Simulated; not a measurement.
# Pb2Sb2O4Cl2Re, r2SCAN with spin-orbit coupling: a self-consistent calculation at fixed positions

Program: an electronic-structure code (development build), plane waves with its own PAW datasets. The cell is a crystal's, with a point defect. It was generated, and needn't be a real material.

## Input

Lengths are in Å, energies in eV and positions fractional. Keys for the starting density, mixing and convergence are left out.

```yaml
crystal:
  lattice:
    - [5.571977, -0.177448, -0.024842]
    - [2.979889, -6.270566, -0.022939]
    - [0.024155, -0.00936, -5.549151]
  atoms:
    - { symbol: Pb, position: [0.37028, 0.225906, 0.73746] }
    - { symbol: Pb, position: [0.611567, 0.777327, 0.225589] }
    - { symbol: Sb, position: [0.119748, 0.850535, 0.77818] }
    - { symbol: Sb, position: [0.930349, 0.142637, 0.231283] }
    - { symbol: O, position: [0.221325, 0.986585, 0.053661] }
    - { symbol: O, position: [0.815188, 0.006712, 0.487022] }
    - { symbol: O, position: [0.834458, 0.994979, 0.976287] }
    - { symbol: O, position: [0.206022, 0.049168, 0.497432] }
    - { symbol: Cl, position: [0.714639, 0.548281, 0.717049] }
    - { symbol: Cl, position: [0.25598, 0.489925, 0.263271] }
    - { symbol: Re, position: [0.395964, 0.180404, 0.176156] }
kpoints:
  mp_grid: { grid: [4, 3, 3], shift: [0.5, 0.5, 0.0] }
magnetization:
  noncollinear: true
  spin_orbit: true
scf:
  occupations: { method: fermi_dirac }
hamiltonian:
  pseudopotentials: { kind: paw_fr }
  xc: r2scan
basis:
  ecutwfc: 500
```

## Result

- Free energy: -52038.6597 eV per cell, -4730.7872 eV per atom (its zero depends on the PAW datasets)
- Energy extrapolated to zero smearing: -52038.5977 eV per cell
- Valence electrons: 111
- k-points at the start of the run: 18
- Spin: spinor wavefunctions, with every site's spin moment under 0.01 μB

Electrons near each atom are the smooth valence density's integral over a sphere (radii in Å: Pb 1.40, Sb 1.40, O 0.95, Cl 1.28, Re 1.40). The spheres may overlap, only waves up to 11 Å⁻¹ are summed, and the values aren't ionic charges.

| Atom | Electrons |
|---|---|
| Pb 1 | 12.16 |
| Pb 2 | 12.13 |
| Sb 3 | 13.56 |
| Sb 4 | 14.20 |
| O 5 | 6.07 |
| O 6 | 5.73 |
| O 7 | 5.96 |
| O 8 | 5.76 |
| Cl 9 | 6.20 |
| Cl 10 | 6.69 |
| Re 11 | 14.48 |

Long-wave Fourier components of the smooth valence density, as its integral over the cell times exp(-iG·r), in electrons:

| h k l | d, Å | Re | Im |
|---|---|---|---|
| 0 1 0 | 6.173 | 35.1 | -11.3 |
| 0 0 1 | 5.549 | 7.90 | -12.7 |
| 1 1 0 | 5.197 | 0.16 | 0.66 |
| 1 0 0 | 4.956 | 0.29 | -11.9 |
| 0 1 1 | 4.133 | -3.39 | -5.59 |
| 0 1 -1 | 4.120 | 13.8 | 6.27 |
| 1 1 1 | 3.811 | -6.38 | 9.34 |
| 1 1 -1 | 3.776 | 6.28 | -6.37 |
| 1 0 1 | 3.708 | 5.92 | 2.20 |
| 1 0 -1 | 3.685 | -8.98 | -7.70 |
| 1 2 0 | 3.413 | 20.8 | 8.44 |
| 1 -1 0 | 3.213 | 21.3 | -8.00 |
| 0 2 0 | 3.086 | -1.05 | -10.1 |
| 1 2 1 | 2.917 | -25.8 | 4.34 |

A later search on this cell and these settings reached a lower state, so the state above isn't the ground state.
